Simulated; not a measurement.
# Sr2C2O6, r2SCAN: a self-consistent calculation at fixed positions

Program: an electronic-structure code (development build), plane waves with its own PAW datasets. The cell is a known structure type with other elements put in, at an estimated volume, with no exact symmetry. It was generated, and needn't be a real material.

## Input

Lengths are in Å, energies in eV and positions fractional. Keys for the starting density, mixing and convergence are left out.

```yaml
crystal:
  lattice:
    - [5.82211249, 0.00294004, 0.0072018]
    - [0.0024497, 4.73244442, 0.04943789]
    - [-1.17713168, 0.03778649, 3.78987407]
  atoms:
    - { symbol: Sr, position: [0.708902, 0.228511, 0.376909] }
    - { symbol: Sr, position: [0.339657, 0.74819, 0.710117] }
    - { symbol: C, position: [0.171369, 0.240073, 0.064249] }
    - { symbol: C, position: [0.8241, 0.738451, 0.922825] }
    - { symbol: O, position: [0.107688, 0.271136, 0.670481] }
    - { symbol: O, position: [0.901992, 0.72904, 0.312074] }
    - { symbol: O, position: [0.340255, 0.476144, 0.16583] }
    - { symbol: O, position: [0.689316, 0.988125, 0.830012] }
    - { symbol: O, position: [0.683008, 0.504914, 0.801994] }
    - { symbol: O, position: [0.295937, 0.032203, 0.155569] }
kpoints:
  mp_grid: { grid: [3, 4, 5], shift: [0.5, 0.0, 0.0] }
magnetization:
  spin_polarized: false
scf:
  occupations: { method: fermi_dirac }
  lower_state_search: "off"
hamiltonian:
  pseudopotentials: { kind: paw }
  xc: r2scan
basis:
  ecutwfc: 500
```

## Result

- Free energy: -11023.0715 eV per cell, -1102.3071 eV per atom (its zero depends on the PAW datasets)
- Energy extrapolated to zero smearing: -11023.0678 eV per cell
- Valence electrons: 64
- k-points at the start of the run: 31
- Spin: not polarised

Electrons near each atom are the smooth valence density's integral over a sphere (radii in Å: Sr 1.40, C 1.06, O 0.95). The spheres may overlap, only waves up to 11 Å⁻¹ are summed, and the values aren't ionic charges.

| Atom | Electrons |
|---|---|
| Sr 1 | 8.48 |
| Sr 2 | 8.42 |
| C 3 | 5.15 |
| C 4 | 4.69 |
| O 5 | 5.75 |
| O 6 | 5.73 |
| O 7 | 5.86 |
| O 8 | 5.95 |
| O 9 | 5.93 |
| O 10 | 6.14 |

Long-wave Fourier components of the smooth valence density, as the integral over the cell of the density times exp(-iG·r), in electrons:

| h k l | d, Å | Re | Im |
|---|---|---|---|
| 1 0 0 | 5.562 | -3.11 | 0.88 |
| 0 1 0 | 4.732 | -0.75 | -1.28 |
| 0 0 1 | 3.791 | 3.67 | 2.18 |
| 1 0 -1 | 3.679 | 0.41 | -1.24 |
| 1 1 0 | 3.617 | -1.48 | -0.86 |
| 1 -1 0 | 3.591 | 2.00 | 1.18 |
| 0 1 1 | 2.989 | -2.23 | 1.23 |
| 0 1 -1 | 2.929 | 4.01 | 2.52 |
| 1 -1 -1 | 2.926 | 16.4 | 1.19 |
| 1 1 -1 | 2.883 | -14.1 | -0.80 |
| 2 0 0 | 2.781 | -16.8 | 1.61 |
| 1 0 1 | 2.774 | -7.25 | -4.44 |
| 2 0 -1 | 2.646 | -16.7 | 2.29 |
| 1 1 1 | 2.413 | 4.13 | 0.35 |

This state isn't known to be the ground state.
